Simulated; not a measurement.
# SiCl4, PBE: a self-consistent calculation at fixed positions

Program: an electronic-structure code (development build), plane waves with its own PAW datasets. The system is an isolated atom, molecule or cluster in a periodic box.

## Input

Lengths are in Å, energies in eV and positions fractional. Keys for the starting density, mixing and convergence are left out.

```yaml
crystal:
  lattice:
    - [10.739033, 0.0, 0.0]
    - [0.0, 11.113369, 0.0]
    - [0.0, 0.0, 10.816052]
  atoms:
    - { symbol: Si, position: [0.455138134, 0.489586883, 0.543920467] }
    - { symbol: Cl, position: [0.424318792, 0.458916771, 0.358586038] }
    - { symbol: Cl, position: [0.361157786, 0.651007249, 0.574577302] }
    - { symbol: Cl, position: [0.638842214, 0.505185327, 0.580500707] }
    - { symbol: Cl, position: [0.37532794, 0.348992751, 0.641413962] }
kpoints:
  mp_grid: { grid: [1, 1, 1], shift: [0.0, 0.0, 0.0] }
magnetization:
  spin_polarized: false
scf:
  occupations: { method: fermi_dirac }
  lower_state_search: "off"
hamiltonian:
  pseudopotentials: { kind: paw }
  xc: pbe
basis:
  ecutwfc: 420
```

## Result

- Free energy: -4959.9528 eV per cell, -991.9906 eV per atom (its zero depends on the PAW datasets)
- Energy extrapolated to zero smearing: -4959.9528 eV per cell
- Valence electrons: 32
- k-points at the start of the run: 1
- Spin: not polarised

Electrons near each atom are the smooth valence density's integral over a sphere (radii in Å: Si 1.40, Cl 1.28). The spheres may overlap, only waves up to 11 Å⁻¹ are summed, and the values aren't ionic charges.

| Atom | Electrons |
|---|---|
| Si 1 | 4.29 |
| Cl 2 | 6.27 |
| Cl 3 | 6.25 |
| Cl 4 | 6.28 |
| Cl 5 | 6.25 |

Long-wave Fourier components of the smooth valence density, as its integral over the cell times exp(-iG·r), in electrons:

| h k l | d, Å | Re | Im |
|---|---|---|---|
| 0 1 0 | 11.113 | -24.4 | -1.70 |
| 0 0 1 | 10.816 | -23.5 | 7.13 |
| 1 0 0 | 10.739 | -22.5 | -8.71 |
| 0 1 1 | 7.751 | 18.3 | -3.97 |
| 0 1 -1 | 7.751 | 17.6 | 3.37 |
| 1 1 0 | 7.723 | 16.8 | 6.10 |
| 1 -1 0 | 7.723 | 18.0 | 2.47 |
| 1 0 1 | 7.621 | 17.6 | 1.85 |
| 1 0 -1 | 7.621 | 15.1 | 9.27 |
| 1 1 1 | 6.285 | -12.5 | -1.67 |
| 1 1 -1 | 6.285 | -13.9 | -3.69 |
| 1 -1 1 | 6.285 | -11.1 | -0.06 |
| 1 -1 -1 | 6.285 | -13.3 | -4.13 |
| 0 2 0 | 5.557 | 9.47 | 2.75 |

This state isn't known to be the ground state.
